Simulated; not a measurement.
# Ba2Hg2As2S8, a composed functional: a self-consistent calculation at fixed positions

Program: an electronic-structure code (development build), plane waves with its own PAW datasets. The cell is a known structure type with other elements put in, at an estimated volume. It was generated, and needn't be a real material.

## Input

Lengths are in Å, energies in eV and positions fractional. Keys for the starting density, mixing and convergence are left out.

```yaml
crystal:
  lattice:
    - [-10.85296, 0.0, 0.0]
    - [0.0, -5.319445, 3.222958]
    - [0.0, 5.319445, 3.222958]
  atoms:
    - { symbol: Ba, position: [0.0, 0.99968, 0.99968] }
    - { symbol: Ba, position: [0.5, 0.99968, 0.99968] }
    - { symbol: Hg, position: [0.75, 0.60214, 0.26426] }
    - { symbol: Hg, position: [0.25, 0.26426, 0.60214] }
    - { symbol: As, position: [0.75, 0.26324, 0.69656] }
    - { symbol: As, position: [0.25, 0.69656, 0.26324] }
    - { symbol: S, position: [0.41699, 0.92513, 0.46627] }
    - { symbol: S, position: [0.58301, 0.46627, 0.92513] }
    - { symbol: S, position: [0.08301, 0.92513, 0.46627] }
    - { symbol: S, position: [0.91699, 0.46627, 0.92513] }
    - { symbol: S, position: [0.75, 0.89248, 0.69392] }
    - { symbol: S, position: [0.25, 0.69392, 0.89248] }
    - { symbol: S, position: [0.75, 0.18434, 0.30746] }
    - { symbol: S, position: [0.25, 0.30746, 0.18434] }
kpoints:
  mp_grid: { grid: [2, 3, 3], shift: [0.0, 0.0, 0.0] }
magnetization:
  spin_polarized: false
scf:
  occupations: { method: fermi_dirac }
  lower_state_search: "off"
hamiltonian:
  pseudopotentials: { kind: paw }
  xc: { exchange: r2scan, correlation: pbe }
basis:
  ecutwfc: 500
```

## Result

- Free energy: -56565.7168 eV per cell, -4040.4083 eV per atom (its zero depends on the PAW datasets)
- Energy extrapolated to zero smearing: -56565.6174 eV per cell
- Valence electrons: 138
- k-points at the start of the run: 8
- Spin: not polarised

Electrons near each atom are the smooth valence density's integral over a sphere (radii in Å: Ba 1.40, Hg 1.40, As 1.40, S 1.32). The spheres may overlap, only waves up to 11 Å⁻¹ are summed, and the values aren't ionic charges.

| Atom | Electrons |
|---|---|
| Ba 1 | 7.34 |
| Ba 2 | 7.34 |
| Hg 3 | 18.57 |
| Hg 4 | 18.57 |
| As 5 | 14.26 |
| As 6 | 14.26 |
| S 7 | 5.35 |
| S 8 | 5.35 |
| S 9 | 5.35 |
| S 10 | 5.35 |
| S 11 | 5.41 |
| S 12 | 5.41 |
| S 13 | 5.39 |
| S 14 | 5.39 |

Long-wave Fourier components of the smooth valence density, as its integral over the cell times exp(-iG·r), in electrons:

| h k l | d, Å | Re | Im |
|---|---|---|---|
| 0 0 1 | 5.513 | -5.29 | -6.49 |
| 0 1 0 | 5.513 | -5.29 | -6.49 |
| 2 0 0 | 5.426 | -55.5 | 0.00 |
| 0 1 -1 | 5.319 | -36.2 | 0.00 |
| 1 0 1 | 4.915 | -2.15 | 8.58 |
| 1 0 -1 | 4.915 | 2.15 | 8.58 |
| 1 1 0 | 4.915 | 2.15 | -8.58 |
| 1 -1 0 | 4.915 | -2.15 | -8.58 |
| 1 1 -1 | 4.777 | 17.5 | 0.00 |
| 1 -1 1 | 4.777 | -17.5 | 0.00 |
| 2 0 1 | 3.867 | 25.7 | 8.53 |
| 2 0 -1 | 3.867 | 25.7 | -8.53 |
| 2 1 0 | 3.867 | 25.7 | 8.53 |
| 2 -1 0 | 3.867 | 25.7 | -8.53 |

This state isn't known to be the ground state.
